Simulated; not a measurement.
# EuB2Ir2, PBEsol: a self-consistent calculation at fixed positions

Program: an electronic-structure code (development build), plane waves with its own PAW datasets. The cell is a known structure type with other elements put in, then strained and with its atoms displaced. It was generated, and needn't be a real material.

## Input

Lengths are in Å, energies in eV and positions fractional. Keys for the starting density, mixing and convergence are left out.

```yaml
crystal:
  lattice:
    - [0.00709, 3.694006, -0.057348]
    - [3.804583, 0.00709, -0.053193]
    - [1.971825, 1.92169, -4.735173]
  atoms:
    - { symbol: Eu, position: [0.07708, 0.014008, 0.963304] }
    - { symbol: B, position: [0.376374, 0.407064, 0.209667] }
    - { symbol: B, position: [0.730587, 0.652787, 0.732941] }
    - { symbol: Ir, position: [0.802643, 0.249702, 0.52254] }
    - { symbol: Ir, position: [0.240038, 0.674208, 0.505777] }
kpoints:
  mp_grid: { grid: [5, 5, 4], shift: [0.5, 0.5, 0.5] }
magnetization:
  spin_polarized: false
scf:
  occupations: { method: gaussian, width: 0.2508 }
  lower_state_search: "off"
hamiltonian:
  pseudopotentials: { kind: paw }
  xc: pbesol
basis:
  ecutwfc: 420
```

## Result

- Free energy: -32561.1201 eV per cell, -6512.2240 eV per atom (its zero depends on the PAW datasets)
- Energy extrapolated to zero smearing: -32560.7441 eV per cell
- Valence electrons: 57
- k-points at the start of the run: 50
- Spin: not polarised

Electrons near each atom are the smooth valence density's integral over a sphere (radii in Å: Eu 1.40, B 1.15, Ir 1.40). The spheres may overlap, only waves up to 11 Å⁻¹ are summed, and the values aren't ionic charges.

| Atom | Electrons |
|---|---|
| Eu 1 | 15.06 |
| B 2 | 2.84 |
| B 3 | 3.53 |
| Ir 4 | 16.76 |
| Ir 5 | 16.89 |

Long-wave Fourier components of the smooth valence density, as its integral over the cell times exp(-iG·r), in electrons:

| h k l | d, Å | Re | Im |
|---|---|---|---|
| 0 0 1 | 4.677 | -13.7 | 5.48 |
| 0 1 1 | 3.558 | 14.9 | 2.58 |
| 0 1 0 | 3.489 | 3.35 | -1.77 |
| 1 0 1 | 3.471 | 2.00 | -1.01 |
| 1 0 0 | 3.399 | 12.5 | -5.10 |
| 1 1 1 | 2.654 | -5.49 | -3.88 |
| 1 -1 0 | 2.645 | -6.35 | 2.77 |
| 0 1 2 | 2.445 | 3.02 | 2.68 |
| 1 0 2 | 2.419 | 12.5 | -1.63 |
| 0 1 -1 | 2.379 | 10.7 | -1.80 |
| 1 1 2 | 2.350 | 20.7 | -1.78 |
| 1 0 -1 | 2.347 | 4.57 | -5.42 |
| 0 0 2 | 2.338 | 19.2 | 0.01 |
| 1 -1 1 | 2.305 | 20.6 | -7.53 |

This state isn't known to be the ground state.
